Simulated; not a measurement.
# Y2As2O8, PBEsol with spin-orbit coupling: a self-consistent calculation at fixed positions

Program: an electronic-structure code (development build), plane waves with its own PAW datasets. The cell is strained, with displaced atoms. It was generated, and needn't be a real material.

## Input

Lengths are in Å, energies in eV and positions fractional. Keys for the starting density, mixing and convergence are left out.

```yaml
crystal:
  lattice:
    - [-3.482397, 3.51023, 3.116435]
    - [3.469665, -3.428519, 3.012636]
    - [3.487734, 3.433856, -3.026629]
  atoms:
    - { symbol: "Y", position: [0.962289, 0.019577, 0.988983] }
    - { symbol: "Y", position: [0.728614, 0.253769, 0.472698] }
    - { symbol: As, position: [0.505739, 0.475648, 0.980429] }
    - { symbol: As, position: [0.263013, 0.748214, 0.505623] }
    - { symbol: O, position: [0.461785, 0.319121, 0.128648] }
    - { symbol: O, position: [0.019782, 0.330895, 0.294003] }
    - { symbol: O, position: [0.128339, 0.326005, 0.847144] }
    - { symbol: O, position: [0.00863, 0.701372, 0.689745] }
    - { symbol: O, position: [0.262905, 0.94395, 0.337923] }
    - { symbol: O, position: [0.696727, 0.508962, 0.821009] }
    - { symbol: O, position: [0.593987, 0.925439, 0.631665] }
    - { symbol: O, position: [0.729494, 0.925759, 0.221406] }
kpoints:
  mp_grid: { grid: [4, 4, 4], shift: [0.0, 0.0, 0.5] }
magnetization:
  noncollinear: true
  spin_orbit: true
scf:
  occupations: { method: fermi_dirac, width: 0.0162 }
hamiltonian:
  pseudopotentials: { kind: paw_fr }
  xc: pbesol
basis:
  ecutwfc: 420
```

## Result

- Free energy: -21704.0111 eV per cell, -1808.6676 eV per atom (its zero depends on the PAW datasets)
- Energy extrapolated to zero smearing: -21704.0111 eV per cell
- Valence electrons: 100
- k-points at the start of the run: 32
- Spin: spinor wavefunctions, with every site's spin moment under 0.01 μB

Electrons near each atom are the smooth valence density's integral over a sphere (radii in Å: Y 1.40, As 1.40, O 0.95). The spheres may overlap, only waves up to 11 Å⁻¹ are summed, and the values aren't ionic charges.

| Atom | Electrons |
|---|---|
| Y 1 | 9.47 |
| Y 2 | 9.46 |
| As 3 | 17.63 |
| As 4 | 16.33 |
| O 5 | 6.37 |
| O 6 | 5.76 |
| O 7 | 5.76 |
| O 8 | 5.64 |
| O 9 | 5.82 |
| O 10 | 5.87 |
| O 11 | 6.01 |
| O 12 | 5.69 |

Long-wave Fourier components of the smooth valence density, as the integral over the cell of the density times exp(-iG·r), in electrons:

| h k l | d, Å | Re | Im |
|---|---|---|---|
| 0 0 1 | 4.918 | 0.17 | 0.34 |
| 1 -1 0 | 4.910 | -0.45 | 1.20 |
| 1 0 0 | 4.655 | -4.62 | -0.35 |
| 1 0 -1 | 4.608 | -2.52 | 5.70 |
| 0 1 0 | 4.589 | -4.27 | -0.49 |
| 0 1 -1 | 4.535 | -4.68 | -5.30 |
| 1 -1 -1 | 3.479 | 37.0 | -2.67 |
| 1 -1 1 | 3.471 | 44.2 | 0.71 |
| 1 1 -1 | 3.064 | 1.60 | 6.78 |
| 2 -1 0 | 2.798 | -9.38 | 15.7 |
| 1 0 1 | 2.796 | -7.48 | 8.46 |
| 2 -1 -1 | 2.789 | -14.1 | -7.41 |
| 0 1 1 | 2.784 | -17.9 | -22.0 |
| 1 0 -2 | 2.766 | -15.4 | -13.1 |

This state isn't known to be the ground state.
